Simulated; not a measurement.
# Sn2SNi3, r2SCAN +U: a self-consistent calculation at fixed positions

Program: an electronic-structure code (development build), plane waves with its own PAW datasets. The cell is a crystal's, with a point defect. It was generated, and needn't be a real material.

## Input

Lengths are in Å, energies in eV and positions fractional. Keys for the starting density, mixing and convergence are left out.

```yaml
crystal:
  lattice:
    - [5.44649, 0.011042, -0.02626]
    - [2.676704, 4.758632, -0.019419]
    - [2.648618, 1.561679, 4.464087]
  atoms:
    - { symbol: Sn, position: [0.498325, 0.49285, 0.505071], spin: 0.0 }
    - { symbol: S, position: [0.220793, 0.214083, 0.214895], spin: 0.0 }
    - { symbol: Sn, position: [0.993147, 0.993985, 0.004563], spin: 0.0 }
    - { symbol: Ni, position: [0.995225, 0.503029, 0.492636], spin: 2.0 }
    - { symbol: Ni, position: [0.492263, 0.010983, 0.498711], spin: -2.0 }
    - { symbol: Ni, position: [0.4906, 0.493638, 0.006453], spin: 2.0 }
kpoints:
  mp_grid: { grid: [4, 4, 4], shift: [0.0, 0.0, 0.5] }
magnetization:
  spin_polarized: true
scf:
  occupations: { method: fermi_dirac, width: 0.0348 }
hamiltonian:
  pseudopotentials: { kind: paw }
  xc: r2scan
  hubbard:
    projectors: all-electron-ortho-atomic
    sites: [{ species: Ni, l: d, u_eff: 4.81 }]
    double_counting: amf
total_charge: 1
basis:
  ecutwfc: 500
```

## Result

- Free energy: -30532.0688 eV per cell, -5088.6781 eV per atom (its zero depends on the PAW datasets)
- Energy extrapolated to zero smearing: -30532.0661 eV per cell
- Valence electrons: 87
- k-points at the start of the run: 32
- Spin: collinear
- Total spin moment of the cell: about 0.8 μB

Electrons near each atom are the smooth valence density's integral over a sphere (radii in Å: Sn 1.40, S 1.32, Ni 1.38). The spheres may overlap, only waves up to 11 Å⁻¹ are summed, and the values aren't ionic charges. The spin moments are the program's own, from other spheres that don't overlap.

| Atom | Electrons | Spin moment, μB |
|---|---|---|
| Sn 1 | 12.09 | 0.00 |
| S 2 | 5.53 | -0.03 |
| Sn 3 | 12.09 | -0.01 |
| Ni 4 | 17.51 | 0.84 |
| Ni 5 | 17.55 | -0.84 |
| Ni 6 | 17.56 | 0.83 |

Long-wave Fourier components of the smooth valence density, as its integral over the cell times exp(-iG·r), in electrons:

| h k l | d, Å | Re | Im |
|---|---|---|---|
| 0 1 0 | 4.492 | -14.7 | -5.58 |
| 1 0 0 | 4.488 | -14.9 | -5.00 |
| 0 0 1 | 4.479 | -14.7 | -5.56 |
| 1 1 1 | 4.417 | 44.4 | 5.28 |
| 1 1 0 | 3.892 | 1.07 | 1.45 |
| 0 1 1 | 3.866 | 1.24 | -0.08 |
| 1 0 1 | 3.852 | 1.17 | -2.13 |
| 1 0 -1 | 2.757 | 4.25 | 0.20 |
| 0 1 -1 | 2.753 | 4.20 | 0.20 |
| 1 -1 0 | 2.748 | 4.27 | -2.24 |
| 1 2 1 | 2.729 | 3.28 | -0.03 |
| 2 1 1 | 2.723 | 3.36 | 1.64 |
| 1 1 2 | 2.710 | 3.29 | 0.66 |
| 1 1 -1 | 2.354 | 35.3 | -0.42 |

This state isn't known to be the ground state.
